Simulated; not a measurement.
# Ba2Al4F8, a composed functional: a self-consistent calculation at fixed positions

Program: an electronic-structure code (development build), plane waves with its own PAW datasets. The cell is a known structure type with other elements put in, then strained and with its atoms displaced. It was generated, and needn't be a real material.

## Input

Lengths are in Å, energies in eV and positions fractional. Keys for the starting density, mixing and convergence are left out.

```yaml
crystal:
  lattice:
    - [2.731894, 4.862167, 0.008287]
    - [-2.720032, 4.855318, 0.008486]
    - [-0.000336, 0.016307, 9.299462]
  atoms:
    - { symbol: Ba, position: [0.960386, 0.024754, 0.236059] }
    - { symbol: Ba, position: [0.987205, 0.03438, 0.73589] }
    - { symbol: Al, position: [0.372574, 0.311961, 0.06028] }
    - { symbol: Al, position: [0.704788, 0.622662, 0.552666] }
    - { symbol: Al, position: [0.36644, 0.316746, 0.438858] }
    - { symbol: Al, position: [0.670015, 0.654505, 0.928023] }
    - { symbol: F, position: [0.349478, 0.390799, 0.246026] }
    - { symbol: F, position: [0.647475, 0.652075, 0.753631] }
    - { symbol: F, position: [0.356451, 0.634886, 0.000301] }
    - { symbol: F, position: [0.390376, 0.006105, 0.493555] }
    - { symbol: F, position: [0.979697, 0.276378, 0.991228] }
    - { symbol: F, position: [0.670213, 0.311019, 0.497978] }
    - { symbol: F, position: [0.64466, 0.977604, 0.000451] }
    - { symbol: F, position: [0.951107, 0.704109, 0.514319] }
kpoints:
  mp_grid: { grid: [4, 4, 2], shift: [0.5, 0.0, 0.5] }
magnetization:
  spin_polarized: false
scf:
  occupations: { method: fermi_dirac }
  lower_state_search: "off"
hamiltonian:
  pseudopotentials: { kind: paw }
  xc: { exchange: r2scan, correlation: pbesol }
basis:
  ecutwfc: 500
```

## Result

- Free energy: -20614.0325 eV per cell, -1472.4309 eV per atom (its zero depends on the PAW datasets)
- Energy extrapolated to zero smearing: -20613.9511 eV per cell
- Valence electrons: 88
- k-points at the start of the run: 16
- Spin: not polarised

Electrons near each atom are the smooth valence density's integral over a sphere (radii in Å: Ba 1.40, Al 1.40, F 0.96). The spheres may overlap, only waves up to 11 Å⁻¹ are summed, and the values aren't ionic charges.

| Atom | Electrons |
|---|---|
| Ba 1 | 7.39 |
| Ba 2 | 7.40 |
| Al 3 | 3.30 |
| Al 4 | 3.30 |
| Al 5 | 3.42 |
| Al 6 | 3.61 |
| F 7 | 6.85 |
| F 8 | 6.89 |
| F 9 | 6.81 |
| F 10 | 6.82 |
| F 11 | 6.76 |
| F 12 | 6.85 |
| F 13 | 6.84 |
| F 14 | 6.83 |

Long-wave Fourier components of the smooth valence density, as its integral over the cell times exp(-iG·r), in electrons:

| h k l | d, Å | Re | Im |
|---|---|---|---|
| 0 0 1 | 9.299 | 0.22 | 0.62 |
| 1 1 0 | 4.859 | 6.43 | 0.64 |
| 1 0 0 | 4.760 | -1.61 | 6.51 |
| 0 1 0 | 4.750 | 3.46 | -2.30 |
| 0 0 2 | 4.650 | 17.1 | -1.75 |
| 1 1 1 | 4.312 | 18.0 | -5.08 |
| 1 1 -1 | 4.300 | -10.7 | -1.64 |
| 1 0 1 | 4.240 | -10.5 | -1.08 |
| 1 0 -1 | 4.234 | 10.5 | -4.06 |
| 0 1 1 | 4.233 | -11.1 | -0.07 |
| 0 1 -1 | 4.227 | 9.09 | -0.90 |
| 1 1 2 | 3.365 | -5.05 | -0.84 |
| 1 1 -2 | 3.353 | -9.61 | 1.64 |
| 1 0 2 | 3.329 | -4.85 | 0.43 |

This state isn't known to be the ground state.
